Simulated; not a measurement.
# S8La4Cd2, a composed functional: a self-consistent calculation at fixed positions

Program: an electronic-structure code (development build), plane waves with its own PAW datasets. The cell is a known structure type with other elements put in, at an estimated volume, with no exact symmetry. It was generated, and needn't be a real material.

## Input

Lengths are in Å, energies in eV and positions fractional. Keys for the starting density, mixing and convergence are left out.

```yaml
crystal:
  lattice:
    - [0.19250741, 5.77553, 5.94392661]
    - [6.25477542, 0.14381363, 5.99262139]
    - [6.09257543, 5.66202379, 0.30601361]
  atoms:
    - { symbol: S, position: [0.365281, 0.382111, 0.378716] }
    - { symbol: S, position: [0.369671, 0.884992, 0.876918] }
    - { symbol: S, position: [0.368494, 0.379636, 0.884098] }
    - { symbol: S, position: [0.857085, 0.388276, 0.869065] }
    - { symbol: S, position: [0.859937, 0.396326, 0.380757] }
    - { symbol: S, position: [0.860733, 0.880096, 0.866294] }
    - { symbol: S, position: [0.407529, 0.877126, 0.354207] }
    - { symbol: S, position: [0.86616, 0.867644, 0.392194] }
    - { symbol: La, position: [0.627927, 0.603397, 0.664221] }
    - { symbol: La, position: [0.1044, 0.626794, 0.625713] }
    - { symbol: La, position: [0.639967, 0.610298, 0.136571] }
    - { symbol: La, position: [0.609172, 0.138535, 0.620854] }
    - { symbol: Cd, position: [0.010689, 0.995388, 0.006952] }
    - { symbol: Cd, position: [0.246874, 0.248471, 0.261195] }
kpoints:
  mp_grid: { grid: [3, 3, 3], shift: [0.5, 0.0, 0.0] }
magnetization:
  spin_polarized: false
scf:
  occupations: { method: gaussian, width: 0.021 }
  lower_state_search: "off"
hamiltonian:
  pseudopotentials: { kind: paw }
  xc: { exchange: { slater: 0.17, b88: 0.83 }, correlation: lyp }
basis:
  ecutwfc: 420
```

## Result

- Free energy: -48569.2285 eV per cell, -3469.2306 eV per atom (its zero depends on the PAW datasets)
- Energy extrapolated to zero smearing: -48569.2285 eV per cell
- Valence electrons: 132
- k-points at the start of the run: 14
- Spin: not polarised

Electrons near each atom are the smooth valence density's integral over a sphere (radii in Å: S 1.32, La 1.40, Cd 1.40). The spheres may overlap, only waves up to 11 Å⁻¹ are summed, and the values aren't ionic charges.

| Atom | Electrons |
|---|---|
| S 1 | 5.39 |
| S 2 | 5.39 |
| S 3 | 5.39 |
| S 4 | 5.52 |
| S 5 | 5.41 |
| S 6 | 5.33 |
| S 7 | 5.30 |
| S 8 | 5.42 |
| La 9 | 8.29 |
| La 10 | 8.19 |
| La 11 | 8.23 |
| La 12 | 8.19 |
| Cd 13 | 18.67 |
| Cd 14 | 18.71 |

Long-wave Fourier components of the smooth valence density, as its integral over the cell times exp(-iG·r), in electrons:

| h k l | d, Å | Re | Im |
|---|---|---|---|
| 1 1 1 | 6.986 | 8.30 | 3.66 |
| 0 1 0 | 6.750 | 3.68 | -6.40 |
| 1 0 0 | 6.701 | 5.60 | -4.88 |
| 0 0 1 | 6.517 | 5.68 | -5.89 |
| 0 1 1 | 6.069 | 0.40 | 0.81 |
| 1 1 0 | 5.803 | -2.40 | -1.12 |
| 1 0 1 | 5.643 | -2.07 | -0.99 |
| 1 2 1 | 4.325 | 31.9 | -1.43 |
| 1 1 2 | 4.139 | 31.8 | 0.78 |
| 2 1 1 | 4.139 | 31.3 | -4.81 |
| 1 -1 0 | 4.126 | 31.7 | -5.59 |
| 1 0 -1 | 4.075 | 31.0 | -0.14 |
| 0 1 -1 | 3.958 | 30.7 | 3.55 |
| 1 2 2 | 3.701 | 19.9 | -26.0 |

This state isn't known to be the ground state.
